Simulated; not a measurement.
# Au2ZrIn, a composed functional: a self-consistent calculation at fixed positions

Program: an electronic-structure code (development build), plane waves with its own PAW datasets. The cell is a known structure type with other elements put in, at an estimated volume, with no exact symmetry. It was generated, and needn't be a real material.

## Input

Lengths are in Å, energies in eV and positions fractional. Keys for the starting density, mixing and convergence are left out.

```yaml
crystal:
  lattice:
    - [0.00275524, 3.25417914, 3.25492493]
    - [3.25614759, 0.00122266, 3.25645751]
    - [3.25654648, 3.25610961, 0.00082477]
  atoms:
    - { symbol: Au, position: [0.289616, 0.248855, 0.230261] }
    - { symbol: Au, position: [0.737187, 0.781611, 0.75163] }
    - { symbol: Zr, position: [0.9759, 0.00753, 0.021309] }
    - { symbol: In, position: [0.514566, 0.503036, 0.438925] }
kpoints:
  mp_grid: { grid: [5, 5, 5], shift: [0.0, 0.0, 0.0] }
magnetization:
  spin_polarized: false
scf:
  occupations: { method: cold, width: 0.0815 }
  lower_state_search: "off"
hamiltonian:
  pseudopotentials: { kind: paw }
  xc:
    exchange: { pbe: { weight: 1.0, kappa: 0.59, mu: 0.2003 } }
    correlation: { pbe: { weight: 1.0, beta: 0.0371 } }
basis:
  ecutwfc: 420
```

## Result

- Free energy: -36040.2101 eV per cell, -9010.0525 eV per atom (its zero depends on the PAW datasets)
- Energy extrapolated to zero smearing: -36040.2095 eV per cell
- Valence electrons: 63
- k-points at the start of the run: 63
- Spin: not polarised

Electrons near each atom are the smooth valence density's integral over a sphere (radii in Å: Au 1.40, Zr 1.40, In 1.40). The spheres may overlap, only waves up to 11 Å⁻¹ are summed, and the values aren't ionic charges.

| Atom | Electrons |
|---|---|
| Au 1 | 18.19 |
| Au 2 | 18.18 |
| Zr 3 | 10.26 |
| In 4 | 11.84 |

Long-wave Fourier components of the smooth valence density, as its integral over the cell times exp(-iG·r), in electrons:

| h k l | d, Å | Re | Im |
|---|---|---|---|
| 1 1 1 | 3.760 | -1.36 | -2.63 |
| 0 0 1 | 3.759 | 0.89 | -4.27 |
| 0 1 0 | 3.758 | 1.27 | -0.45 |
| 1 0 0 | 3.756 | -6.11 | 2.35 |
| 1 1 0 | 3.255 | -10.1 | 4.31 |
| 0 1 1 | 3.255 | -10.8 | 2.66 |
| 1 0 1 | 3.255 | -10.7 | 3.14 |
| 1 1 2 | 2.303 | 25.9 | 1.66 |
| 1 2 1 | 2.303 | 26.5 | -2.66 |
| 0 1 -1 | 2.302 | 26.5 | -4.53 |
| 2 1 1 | 2.301 | 26.4 | -2.04 |
| 1 0 -1 | 2.301 | 25.7 | -3.87 |
| 1 -1 0 | 2.300 | 26.4 | 0.57 |
| 1 2 2 | 1.964 | 1.66 | -3.78 |

This state isn't known to be the ground state.
